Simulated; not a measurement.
# SiC, a composed functional: a self-consistent calculation at fixed positions

Program: an electronic-structure code (development build), plane waves with its own PAW datasets. The cell is a known structure type with other elements put in, then strained and with its atoms displaced. It was generated, and needn't be a real material.

## Input

Lengths are in Å, energies in eV and positions fractional. Keys for the starting density, mixing and convergence are left out.

```yaml
crystal:
  lattice:
    - [-0.022919, 2.199319, 2.178027]
    - [2.198525, 0.005882, 2.149226]
    - [2.206911, 2.178904, -0.002505]
  atoms:
    - { symbol: Si, position: [0.098835, 0.991681, 0.825246] }
    - { symbol: C, position: [0.579058, 0.417641, 0.572337] }
kpoints:
  mp_grid: { grid: [4, 4, 4], shift: [0, 0, 0] }
magnetization:
  spin_polarized: false
scf:
  occupations: { method: fermi_dirac }
hamiltonian:
  pseudopotentials: { kind: paw }
  xc:
    exchange: pbe
    correlation: pbe
    exx: { coeff: 0.162, omega: 0.243 }
basis:
  ecutwfc: 420
```

## Result

The hybrid ran on the mesh above. Its free energy and density were then corrected to a 7×7×7 mesh, by adding the change that a PBE run showed between the two meshes.

- Free energy: -885.4000 eV per cell, -442.7000 eV per atom (its zero depends on the PAW datasets)
- Valence electrons: 8
- k-points at the start of the run: 36
- Spin: not polarised

Electrons near each atom are the smooth valence density's integral over a sphere (radii in Å: Si 1.40, C 1.06). The spheres may overlap, only waves up to 11 Å⁻¹ are summed, and the values aren't ionic charges.

| Atom | Electrons |
|---|---|
| Si 1 | 4.09 |
| C 2 | 4.05 |

Long-wave Fourier components of the smooth valence density, as its integral over the cell times exp(-iG·r), in electrons:

| h k l | d, Å | Re | Im |
|---|---|---|---|
| 1 0 0 | 2.554 | -1.38 | 0.66 |
| 0 0 1 | 2.523 | -1.57 | 1.45 |
| 1 1 1 | 2.519 | -1.36 | 1.17 |
| 0 1 0 | 2.510 | -1.22 | -1.00 |
| 0 1 1 | 2.214 | 1.62 | 0.30 |
| 1 0 1 | 2.186 | 0.99 | -1.13 |
| 1 1 0 | 2.165 | 1.63 | -0.08 |
| 1 -1 0 | 1.561 | 0.02 | -0.21 |
| 1 0 -1 | 1.559 | 0.50 | 0.14 |
| 1 1 2 | 1.550 | 0.23 | -0.53 |
| 2 1 1 | 1.547 | 0.02 | -0.32 |
| 1 2 1 | 1.537 | 0.28 | -0.06 |
| 0 1 -1 | 1.529 | 0.11 | 0.50 |
| 1 -1 -1 | 1.340 | -0.08 | 0.28 |

This state isn't known to be the ground state.
